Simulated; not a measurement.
# Li6Ag4I6, PBE: a self-consistent calculation at fixed positions

Program: an electronic-structure code (development build), plane waves with its own PAW datasets. The cell is a known structure type with other elements put in, at an estimated volume. It was generated, and needn't be a real material.

## Input

Lengths are in Å, energies in eV and positions fractional. Keys for the starting density, mixing and convergence are left out.

```yaml
crystal:
  lattice:
    - [7.316116, 0.0, 0.0]
    - [0.0, 7.316116, 0.0]
    - [0.0, 0.0, 7.368298]
  atoms:
    - { symbol: Li, position: [0.75, 0.25, 0.25] }
    - { symbol: Li, position: [0.25, 0.75, 0.75] }
    - { symbol: Ag, position: [0.0, 0.0, 0.0] }
    - { symbol: Ag, position: [0.5, 0.0, 0.5] }
    - { symbol: Ag, position: [0.5, 0.5, 0.0] }
    - { symbol: Ag, position: [0.0, 0.5, 0.5] }
    - { symbol: I, position: [0.25, 0.25, 0.25] }
    - { symbol: I, position: [0.25, 0.25, 0.75] }
    - { symbol: I, position: [0.75, 0.75, 0.75] }
    - { symbol: I, position: [0.75, 0.75, 0.25] }
    - { symbol: Li, position: [0.0, 0.0, 0.5] }
    - { symbol: Li, position: [0.5, 0.0, 0.0] }
    - { symbol: Li, position: [0.5, 0.5, 0.5] }
    - { symbol: Li, position: [0.0, 0.5, 0.0] }
    - { symbol: I, position: [0.25, 0.75, 0.25] }
    - { symbol: I, position: [0.75, 0.25, 0.75] }
kpoints:
  mp_grid: { grid: [3, 3, 3], shift: [0.0, 0.0, 0.5] }
magnetization:
  spin_polarized: false
scf:
  occupations: { method: gaussian, width: 0.2102 }
  lower_state_search: "off"
hamiltonian:
  pseudopotentials: { kind: paw }
  xc: pbe
basis:
  ecutwfc: 420
```

## Result

- Free energy: -76670.4796 eV per cell, -4791.9050 eV per atom (its zero depends on the PAW datasets)
- Energy extrapolated to zero smearing: -76670.3925 eV per cell
- Valence electrons: 196
- k-points at the start of the run: 6
- Spin: not polarised

Electrons near each atom are the smooth valence density's integral over a sphere (radii in Å: Li 1.40, Ag 1.40, I 1.40). The spheres may overlap, only waves up to 11 Å⁻¹ are summed, and the values aren't ionic charges.

| Atom | Electrons |
|---|---|
| Li 1 | 2.38 |
| Li 2 | 2.38 |
| Ag 3 | 17.90 |
| Ag 4 | 17.90 |
| Ag 5 | 17.90 |
| Ag 6 | 17.90 |
| I 7 | 15.08 |
| I 8 | 15.08 |
| I 9 | 15.08 |
| I 10 | 15.08 |
| Li 11 | 2.36 |
| Li 12 | 2.36 |
| Li 13 | 2.36 |
| Li 14 | 2.36 |
| I 15 | 15.08 |
| I 16 | 15.08 |

Long-wave Fourier components of the smooth valence density, as its integral over the cell times exp(-iG·r), in electrons:

| h k l | d, Å | Re | Im |
|---|---|---|---|
| 0 1 1 | 5.192 | 23.4 | 0.00 |
| 0 1 -1 | 5.192 | -23.4 | 0.00 |
| 1 0 1 | 5.192 | -23.4 | 0.00 |
| 1 0 -1 | 5.192 | 23.4 | 0.00 |
| 1 1 0 | 5.173 | -23.3 | 0.00 |
| 1 -1 0 | 5.173 | 23.3 | 0.00 |
| 1 1 1 | 4.234 | 52.7 | 0.00 |
| 1 1 -1 | 4.234 | 52.7 | 0.00 |
| 1 -1 1 | 4.234 | 52.7 | 0.00 |
| 1 -1 -1 | 4.234 | 52.7 | 0.00 |
| 0 0 2 | 3.684 | -9.68 | 0.00 |
| 0 2 0 | 3.658 | -9.56 | 0.00 |
| 2 0 0 | 3.658 | -9.56 | 0.00 |
| 1 1 2 | 3.001 | 16.6 | 0.00 |

This state isn't known to be the ground state.
